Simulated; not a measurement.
# Au2Pr4Ni4, PBE: a self-consistent calculation at fixed positions

Program: an electronic-structure code (development build), plane waves with its own PAW datasets. The cell is a known structure type with other elements put in, then strained and with its atoms displaced. It was generated, and needn't be a real material.

## Input

Lengths are in Å, energies in eV and positions fractional. Keys for the starting density, mixing and convergence are left out.

```yaml
crystal:
  lattice:
    - [7.261617, -0.007719, -0.005736]
    - [-0.007719, 7.422919, -0.038742]
    - [-0.00289, -0.01952, 3.765082]
  atoms:
    - { symbol: Au, position: [0.9745, 0.991015, 0.982629] }
    - { symbol: Au, position: [0.49904, 0.485559, 0.041544] }
    - { symbol: Pr, position: [0.175341, 0.674455, 0.474584] }
    - { symbol: Pr, position: [0.350302, 0.192505, 0.484154] }
    - { symbol: Pr, position: [0.833195, 0.349566, 0.486205] }
    - { symbol: Pr, position: [0.678448, 0.822353, 0.57137] }
    - { symbol: Ni, position: [0.376036, 0.886252, 0.006697] }
    - { symbol: Ni, position: [0.127885, 0.408533, 0.049806] }
    - { symbol: Ni, position: [0.635231, 0.113131, 0.992075] }
    - { symbol: Ni, position: [0.871806, 0.60299, 0.987862] }
kpoints:
  mp_grid: { grid: [3, 3, 5], shift: [0.0, 0.5, 0.0] }
magnetization:
  spin_polarized: false
scf:
  occupations: { method: fermi_dirac }
  lower_state_search: "off"
hamiltonian:
  pseudopotentials: { kind: paw }
  xc: pbe
basis:
  ecutwfc: 420
```

## Result

- Free energy: -77398.4679 eV per cell, -7739.8468 eV per atom (its zero depends on the PAW datasets)
- Energy extrapolated to zero smearing: -77397.6908 eV per cell
- Valence electrons: 162
- k-points at the start of the run: 23
- Spin: not polarised

Electrons near each atom are the smooth valence density's integral over a sphere (radii in Å: Au 1.40, Pr 1.40, Ni 1.38). The spheres may overlap, only waves up to 11 Å⁻¹ are summed, and the values aren't ionic charges.

| Atom | Electrons |
|---|---|
| Au 1 | 17.82 |
| Au 2 | 17.86 |
| Pr 3 | 10.53 |
| Pr 4 | 10.47 |
| Pr 5 | 10.55 |
| Pr 6 | 10.55 |
| Ni 7 | 17.59 |
| Ni 8 | 17.79 |
| Ni 9 | 17.71 |
| Ni 10 | 17.82 |

Long-wave Fourier components of the smooth valence density, as its integral over the cell times exp(-iG·r), in electrons:

| h k l | d, Å | Re | Im |
|---|---|---|---|
| 0 1 0 | 7.423 | -4.86 | 0.94 |
| 1 0 0 | 7.262 | -0.76 | 4.28 |
| 1 -1 0 | 5.196 | -13.4 | -0.08 |
| 1 1 0 | 5.185 | -11.0 | 7.78 |
| 0 0 1 | 3.765 | 57.8 | -4.79 |
| 0 2 0 | 3.711 | 25.4 | 5.25 |
| 2 0 0 | 3.631 | 9.31 | 6.18 |
| 0 1 -1 | 3.372 | 6.39 | -8.33 |
| 1 0 -1 | 3.345 | 8.82 | 2.44 |
| 0 1 1 | 3.344 | -4.15 | 10.6 |
| 1 0 1 | 3.340 | -8.52 | 3.96 |
| 1 -2 0 | 3.308 | -16.0 | 3.77 |
| 1 2 0 | 3.302 | 27.5 | 1.53 |
| 2 -1 0 | 3.264 | 16.2 | 5.24 |

This state isn't known to be the ground state.
